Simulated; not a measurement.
# Li2NiTeO6, PBE: a self-consistent calculation at fixed positions

Program: an electronic-structure code (development build), plane waves with its own PAW datasets. The cell is a known structure type with other elements put in, at an estimated volume. It was generated, and needn't be a real material.

## Input

Lengths are in Å, energies in eV and positions fractional. Keys for the starting density, mixing and convergence are left out.

```yaml
crystal:
  lattice:
    - [2.518163, -4.361583, 0.0]
    - [-2.518163, 1.453858, 4.494774]
    - [-2.518163, -4.361583, 0.0]
  atoms:
    - { symbol: Li, position: [0.572, 0.858, 0.714] }
    - { symbol: Li, position: [0.53, 0.295, 0.235] }
    - { symbol: Ni, position: [0.0004, 0.0006, 0.9998], spin: 2.0 }
    - { symbol: Te, position: [0.9884, 0.4826, 0.5058] }
    - { symbol: O, position: [0.838, 0.213, 0.873] }
    - { symbol: O, position: [0.086, 0.213, 0.289] }
    - { symbol: O, position: [0.502, 0.213, 0.625] }
    - { symbol: O, position: [0.84, 0.731, 0.777] }
    - { symbol: O, position: [0.508, 0.731, 0.383] }
    - { symbol: O, position: [0.114, 0.731, 0.109] }
kpoints:
  mp_grid: { grid: [5, 4, 4], shift: [0.0, 0.5, 0.5] }
magnetization:
  spin_polarized: true
scf:
  occupations: { method: cold, width: 0.0436 }
hamiltonian:
  pseudopotentials: { kind: paw }
  xc: pbe
basis:
  ecutwfc: 420
```

## Result

- Free energy: -16629.8747 eV per cell, -1662.9875 eV per atom (its zero depends on the PAW datasets)
- Energy extrapolated to zero smearing: -16629.8747 eV per cell
- Valence electrons: 76
- k-points at the start of the run: 40
- Spin: collinear, with every site's spin moment under 0.01 μB

Electrons near each atom are the smooth valence density's integral over a sphere (radii in Å: Li 1.40, Ni 1.38, Te 1.40, O 0.95). The spheres may overlap, only waves up to 11 Å⁻¹ are summed, and the values aren't ionic charges.

| Atom | Electrons |
|---|---|
| Li 1 | 3.92 |
| Li 2 | 3.57 |
| Ni 3 | 18.28 |
| Te 4 | 15.01 |
| O 5 | 5.73 |
| O 6 | 5.73 |
| O 7 | 5.73 |
| O 8 | 5.64 |
| O 9 | 5.64 |
| O 10 | 5.64 |

Long-wave Fourier components of the smooth valence density, as its integral over the cell times exp(-iG·r), in electrons:

| h k l | d, Å | Re | Im |
|---|---|---|---|
| 0 1 0 | 4.495 | 6.19 | -1.43 |
| 0 0 1 | 4.150 | 3.14 | 1.11 |
| 1 -1 0 | 4.150 | 3.14 | 1.11 |
| 1 0 1 | 4.150 | 3.14 | -1.11 |
| 1 0 0 | 3.662 | 24.3 | 4.96 |
| 0 1 1 | 3.662 | 24.3 | 4.96 |
| 1 -1 1 | 3.662 | 24.3 | -4.96 |
| 0 1 -1 | 2.667 | 19.9 | 0.27 |
| 1 1 1 | 2.667 | 19.9 | 0.27 |
| 1 -2 0 | 2.667 | 19.9 | -0.27 |
| 1 -1 -1 | 2.518 | 12.5 | -0.42 |
| 2 -1 1 | 2.518 | 12.5 | 0.42 |
| 1 0 2 | 2.518 | 12.5 | -0.42 |
| 0 2 1 | 2.294 | 4.36 | -0.72 |

This state isn't known to be the ground state.
